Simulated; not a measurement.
# NiF3, PBE: a self-consistent calculation at fixed positions

Program: an electronic-structure code (development build), plane waves with its own PAW datasets. The cell is a known structure type with other elements put in, at an estimated volume. It was generated, and needn't be a real material.

## Input

Lengths are in Å, energies in eV and positions fractional. Keys for the starting density, mixing and convergence are left out.

```yaml
crystal:
  lattice:
    - [3.73422454, 0.0, 0.0]
    - [0.0, 3.73422454, 0.0]
    - [0.0, 0.0, 3.73422454]
  atoms:
    - { symbol: Ni, position: [0.0, 0.0, 0.0], spin: 3.0 }
    - { symbol: F, position: [0.5, 0.0, 0.0] }
    - { symbol: F, position: [0.0, 0.5, 0.0] }
    - { symbol: F, position: [0.0, 0.0, 0.5] }
kpoints:
  mp_grid: { grid: [5, 5, 5], shift: [0.5, 0.5, 0.5] }
magnetization:
  spin_polarized: true
scf:
  occupations: { method: fermi_dirac }
hamiltonian:
  pseudopotentials: { kind: paw }
  xc: pbe
basis:
  ecutwfc: 420
```

## Result

- Free energy: -8262.5209 eV per cell, -2065.6302 eV per atom (its zero depends on the PAW datasets)
- Energy extrapolated to zero smearing: -8262.4669 eV per cell
- Valence electrons: 39
- k-points at the start of the run: 10
- Spin: collinear
- Total spin moment of the cell: about 1.0 μB

Electrons near each atom are the smooth valence density's integral over a sphere (radii in Å: Ni 1.38, F 0.96). The spheres may overlap, only waves up to 11 Å⁻¹ are summed, and the values aren't ionic charges. The spin moments are the program's own, from other spheres that don't overlap.

| Atom | Electrons | Spin moment, μB |
|---|---|---|
| Ni 1 | 18.55 | 0.82 |
| F 2 | 6.70 | 0.03 |
| F 3 | 6.70 | 0.03 |
| F 4 | 6.70 | 0.03 |

Long-wave Fourier components of the smooth valence density, as the integral over the cell of the density times exp(-iG·r), in electrons:

| h k l | d, Å | Re | Im |
|---|---|---|---|
| 0 0 1 | 3.734 | 20.4 | 0.00 |
| 0 1 0 | 3.734 | 20.4 | 0.00 |
| 1 0 0 | 3.734 | 20.4 | 0.00 |
| 0 1 1 | 2.640 | 7.40 | 0.00 |
| 0 1 -1 | 2.640 | 7.40 | 0.00 |
| 1 0 1 | 2.640 | 7.40 | 0.00 |
| 1 0 -1 | 2.640 | 7.40 | 0.00 |
| 1 1 0 | 2.640 | 7.40 | 0.00 |
| 1 -1 0 | 2.640 | 7.40 | 0.00 |
| 1 1 1 | 2.156 | -1.79 | 0.00 |
| 1 1 -1 | 2.156 | -1.79 | 0.00 |
| 1 -1 1 | 2.156 | -1.79 | 0.00 |
| 1 -1 -1 | 2.156 | -1.79 | 0.00 |
| 0 0 2 | 1.867 | 20.8 | 0.00 |

This state isn't known to be the ground state.
